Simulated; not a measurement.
# Be2Sb4, PBE: a self-consistent calculation at fixed positions

Program: an electronic-structure code (development build), plane waves with its own PAW datasets. The cell is a known structure type with other elements put in, at an estimated volume. It was generated, and needn't be a real material.

## Input

Lengths are in Å, energies in eV and positions fractional. Keys for the starting density, mixing and convergence are left out.

```yaml
crystal:
  lattice:
    - [5.935545, 0.0, 0.0]
    - [0.0, 6.768934, 0.0]
    - [0.0, 0.0, 3.22159]
  atoms:
    - { symbol: Be, position: [0.0, 0.0, 0.0] }
    - { symbol: Be, position: [0.5, 0.5, 0.5] }
    - { symbol: Sb, position: [0.1764, 0.3638, 0.0] }
    - { symbol: Sb, position: [0.8236, 0.6362, 0.0] }
    - { symbol: Sb, position: [0.6764, 0.1362, 0.5] }
    - { symbol: Sb, position: [0.3236, 0.8638, 0.5] }
kpoints:
  mp_grid: { grid: [3, 3, 6], shift: [0.5, 0.0, 0.5] }
magnetization:
  spin_polarized: false
scf:
  occupations: { method: fermi_dirac }
  lower_state_search: "off"
hamiltonian:
  pseudopotentials: { kind: paw }
  xc: pbe
basis:
  ecutwfc: 420
```

## Result

- Free energy: -26121.8906 eV per cell, -4353.6484 eV per atom (its zero depends on the PAW datasets)
- Energy extrapolated to zero smearing: -26121.8546 eV per cell
- Valence electrons: 64
- k-points at the start of the run: 12
- Spin: not polarised

Electrons near each atom are the smooth valence density's integral over a sphere (radii in Å: Be 1.31, Sb 1.40). The spheres may overlap, only waves up to 11 Å⁻¹ are summed, and the values aren't ionic charges.

| Atom | Electrons |
|---|---|
| Be 1 | 1.67 |
| Be 2 | 1.67 |
| Sb 3 | 13.12 |
| Sb 4 | 13.12 |
| Sb 5 | 13.12 |
| Sb 6 | 13.12 |

Long-wave Fourier components of the smooth valence density, as its integral over the cell times exp(-iG·r), in electrons:

| h k l | d, Å | Re | Im |
|---|---|---|---|
| 1 1 0 | 4.463 | -11.1 | 0.00 |
| 1 -1 0 | 4.463 | -11.1 | 0.00 |
| 0 2 0 | 3.385 | -4.04 | 0.00 |
| 2 0 0 | 2.968 | -20.2 | 0.00 |
| 1 2 0 | 2.940 | 30.9 | 0.00 |
| 1 -2 0 | 2.940 | -30.9 | 0.00 |
| 0 1 1 | 2.909 | -21.7 | 0.00 |
| 0 1 -1 | 2.909 | -21.7 | 0.00 |
| 1 0 1 | 2.831 | 15.9 | 0.00 |
| 1 0 -1 | 2.831 | 15.9 | 0.00 |
| 2 1 0 | 2.718 | -19.7 | 0.00 |
| 2 -1 0 | 2.718 | 19.7 | 0.00 |
| 1 1 1 | 2.612 | -21.1 | 0.00 |
| 1 1 -1 | 2.612 | -21.1 | 0.00 |

This state isn't known to be the ground state.
